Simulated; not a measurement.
# Ba4Sb4Zn2, PBE: a self-consistent calculation at fixed positions

Program: an electronic-structure code (development build), plane waves with its own PAW datasets. The cell is strained, with displaced atoms. It was generated, and needn't be a real material.

## Input

Lengths are in Å, energies in eV and positions fractional. Keys for the starting density, mixing and convergence are left out.

```yaml
crystal:
  lattice:
    - [-0.000271, 0.000153, 6.968933]
    - [7.075446, -3.600403, 3.484112]
    - [7.07583, 3.600625, -3.484663]
  atoms:
    - { symbol: Ba, position: [0.286364, 0.070659, 0.656181] }
    - { symbol: Ba, position: [0.71309, 0.926486, 0.357705] }
    - { symbol: Ba, position: [0.19371, 0.697105, 0.05121] }
    - { symbol: Ba, position: [0.834138, 0.337559, 0.957571] }
    - { symbol: Sb, position: [0.322245, 0.775356, 0.460323] }
    - { symbol: Sb, position: [0.739177, 0.165813, 0.630456] }
    - { symbol: Sb, position: [0.217975, 0.377543, 0.842284] }
    - { symbol: Sb, position: [0.794939, 0.581481, 0.211758] }
    - { symbol: Zn, position: [0.27044, 0.471638, 0.515487] }
    - { symbol: Zn, position: [0.740231, 0.499416, 0.483738] }
kpoints:
  mp_grid: { grid: [4, 3, 3], shift: [0.5, 0.5, 0.5] }
magnetization:
  spin_polarized: false
scf:
  occupations: { method: fermi_dirac }
  lower_state_search: "off"
hamiltonian:
  pseudopotentials: { kind: paw }
  xc: pbe
basis:
  ecutwfc: 420
```

## Result

- Free energy: -56382.3724 eV per cell, -5638.2372 eV per atom (its zero depends on the PAW datasets)
- Energy extrapolated to zero smearing: -56382.3658 eV per cell
- Valence electrons: 124
- k-points at the start of the run: 18
- Spin: not polarised

Electrons near each atom are the smooth valence density's integral over a sphere (radii in Å: Ba 1.40, Sb 1.40, Zn 1.40). The spheres may overlap, only waves up to 11 Å⁻¹ are summed, and the values aren't ionic charges.

| Atom | Electrons |
|---|---|
| Ba 1 | 7.38 |
| Ba 2 | 7.35 |
| Ba 3 | 7.37 |
| Ba 4 | 7.37 |
| Sb 5 | 13.20 |
| Sb 6 | 13.23 |
| Sb 7 | 13.15 |
| Sb 8 | 13.27 |
| Zn 9 | 11.22 |
| Zn 10 | 11.34 |

Long-wave Fourier components of the smooth valence density, as its integral over the cell times exp(-iG·r), in electrons:

| h k l | d, Å | Re | Im |
|---|---|---|---|
| 0 1 1 | 7.076 | 28.3 | 1.65 |
| 0 0 1 | 6.418 | -27.7 | 4.63 |
| 0 1 0 | 6.418 | -26.8 | -2.28 |
| 1 0 -1 | 6.252 | -1.87 | -2.03 |
| 1 1 0 | 6.252 | 1.45 | -3.91 |
| 1 0 0 | 5.008 | 0.23 | 0.55 |
| 1 1 -1 | 5.008 | 0.18 | -1.96 |
| 1 -1 -1 | 4.088 | 20.7 | -2.49 |
| 1 0 -2 | 4.088 | -17.0 | -13.2 |
| 1 1 1 | 4.088 | -23.8 | 5.54 |
| 1 2 0 | 4.087 | 21.6 | 11.1 |
| 0 1 2 | 3.946 | -16.7 | -0.70 |
| 0 2 1 | 3.946 | -19.1 | -1.13 |
| 1 -1 -2 | 3.906 | -3.02 | -0.66 |

This state isn't known to be the ground state.
